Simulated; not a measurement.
# K2Cl2O4, PBE: a self-consistent calculation at fixed positions

Program: an electronic-structure code (development build), plane waves with its own PAW datasets. The cell is strained, with displaced atoms. It was generated, and needn't be a real material.

## Input

Lengths are in Å, energies in eV and positions fractional. Keys for the starting density, mixing and convergence are left out.

```yaml
crystal:
  lattice:
    - [3.138513, 3.218942, -0.007511]
    - [3.155198, -3.235012, -0.023682]
    - [0.037442, -0.018695, -7.455501]
  atoms:
    - { symbol: K, position: [0.971462, 0.994752, 0.000711] }
    - { symbol: K, position: [0.995019, 0.031608, 0.490608] }
    - { symbol: Cl, position: [0.434795, 0.536107, 0.745068] }
    - { symbol: Cl, position: [0.527766, 0.522404, 0.253832] }
    - { symbol: O, position: [0.133556, 0.468513, 0.739818] }
    - { symbol: O, position: [0.889349, 0.550419, 0.261831] }
    - { symbol: O, position: [0.464499, 0.09702, 0.257885] }
    - { symbol: O, position: [0.525961, 0.861892, 0.772597] }
kpoints:
  mp_grid: { grid: [4, 4, 3], shift: [0.5, 0.5, 0.0] }
magnetization:
  spin_polarized: false
scf:
  occupations: { method: fermi_dirac }
  lower_state_search: "off"
hamiltonian:
  pseudopotentials: { kind: paw }
  xc: pbe
basis:
  ecutwfc: 420
```

## Result

- Free energy: -7498.0655 eV per cell, -937.2582 eV per atom (its zero depends on the PAW datasets)
- Energy extrapolated to zero smearing: -7498.0205 eV per cell
- Valence electrons: 56
- k-points at the start of the run: 24
- Spin: not polarised

Electrons near each atom are the smooth valence density's integral over a sphere (radii in Å: K 1.40, Cl 1.28, O 0.95). The spheres may overlap, only waves up to 11 Å⁻¹ are summed, and the values aren't ionic charges.

| Atom | Electrons |
|---|---|
| K 1 | 7.83 |
| K 2 | 7.84 |
| Cl 3 | 8.40 |
| Cl 4 | 6.55 |
| O 5 | 6.09 |
| O 6 | 5.66 |
| O 7 | 5.44 |
| O 8 | 5.82 |

Long-wave Fourier components of the smooth valence density, as its integral over the cell times exp(-iG·r), in electrons:

| h k l | d, Å | Re | Im |
|---|---|---|---|
| 0 0 1 | 7.455 | -0.60 | -0.66 |
| 0 1 0 | 4.517 | 1.17 | 2.24 |
| 1 0 0 | 4.494 | 0.92 | -0.49 |
| 0 1 1 | 3.882 | -3.24 | 0.56 |
| 1 0 1 | 3.855 | 6.55 | 0.47 |
| 0 1 -1 | 3.845 | 5.86 | 3.43 |
| 1 0 -1 | 3.843 | -8.23 | 1.72 |
| 0 0 2 | 3.728 | -16.0 | 2.58 |
| 1 -1 0 | 3.227 | 6.83 | 4.56 |
| 1 1 0 | 3.147 | 1.37 | -0.42 |
| 1 -1 -1 | 2.967 | 16.4 | 0.34 |
| 1 -1 1 | 2.956 | -16.2 | 0.16 |
| 1 1 1 | 2.909 | -1.29 | 2.36 |
| 0 1 2 | 2.890 | 16.8 | -1.40 |

This state isn't known to be the ground state.
